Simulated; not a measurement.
# Cl8Nb2, a composed functional: a self-consistent calculation at fixed positions

Program: an electronic-structure code (development build), plane waves with its own PAW datasets. The cell is strained, with displaced atoms. It was generated, and needn't be a real material.

## Input

Lengths are in Å, energies in eV and positions fractional. Keys for the starting density, mixing and convergence are left out.

```yaml
crystal:
  lattice:
    - [-0.033187, 6.940014, -0.040055]
    - [3.945269, -3.515051, 4.424019]
    - [4.147674, 3.475458, -4.369483]
  atoms:
    - { symbol: Cl, position: [0.623593, 0.147096, 0.884555] }
    - { symbol: Cl, position: [0.309961, 0.840522, 0.179822] }
    - { symbol: Cl, position: [0.284275, 0.742509, 0.705617] }
    - { symbol: Cl, position: [0.234825, 0.273291, 0.309081] }
    - { symbol: Cl, position: [0.742514, 0.247927, 0.315004] }
    - { symbol: Cl, position: [0.808038, 0.739721, 0.694259] }
    - { symbol: Cl, position: [0.235573, 0.25232, 0.801803] }
    - { symbol: Cl, position: [0.734768, 0.715166, 0.207965] }
    - { symbol: Nb, position: [0.233091, 0.998421, 0.019322] }
    - { symbol: Nb, position: [0.787997, 0.004764, 0.999988] }
kpoints:
  mp_grid: { grid: [4, 3, 3], shift: [0.5, 0.5, 0.0] }
magnetization:
  spin_polarized: false
scf:
  occupations: { method: fermi_dirac }
  lower_state_search: "off"
hamiltonian:
  pseudopotentials: { kind: paw }
  xc: { exchange: rpw86, correlation: lyp }
basis:
  ecutwfc: 420
```

## Result

- Free energy: -17961.6120 eV per cell, -1796.1612 eV per atom (its zero depends on the PAW datasets)
- Energy extrapolated to zero smearing: -17961.5868 eV per cell
- Valence electrons: 82
- k-points at the start of the run: 18
- Spin: not polarised

Electrons near each atom are the smooth valence density's integral over a sphere (radii in Å: Cl 1.28, Nb 1.40). The spheres may overlap, only waves up to 11 Å⁻¹ are summed, and the values aren't ionic charges.

| Atom | Electrons |
|---|---|
| Cl 1 | 6.59 |
| Cl 2 | 6.45 |
| Cl 3 | 6.25 |
| Cl 4 | 6.26 |
| Cl 5 | 6.24 |
| Cl 6 | 6.22 |
| Cl 7 | 6.22 |
| Cl 8 | 6.17 |
| Nb 9 | 11.78 |
| Nb 10 | 11.34 |

Long-wave Fourier components of the smooth valence density, as the integral over the cell of the density times exp(-iG·r), in electrons:

| h k l | d, Å | Re | Im |
|---|---|---|---|
| 0 0 1 | 6.003 | 23.2 | -2.49 |
| 0 1 0 | 5.883 | 24.8 | 0.01 |
| 1 -1 1 | 5.469 | -1.17 | -0.52 |
| 1 0 0 | 5.408 | -1.52 | -1.82 |
| 1 -1 0 | 5.294 | 2.72 | -1.91 |
| 1 0 1 | 5.242 | 1.65 | 0.25 |
| 0 1 -1 | 4.377 | 24.5 | -0.52 |
| 0 1 1 | 4.046 | 17.6 | -1.41 |
| 2 -1 1 | 3.470 | -14.0 | 8.76 |
| 1 -1 2 | 3.397 | -5.44 | -0.87 |
| 1 0 -1 | 3.381 | -2.32 | -0.63 |
| 1 -2 1 | 3.366 | -4.40 | 2.00 |
| 1 1 0 | 3.324 | -2.11 | -0.13 |
| 1 -1 -1 | 3.271 | 0.63 | -1.39 |

This state isn't known to be the ground state.
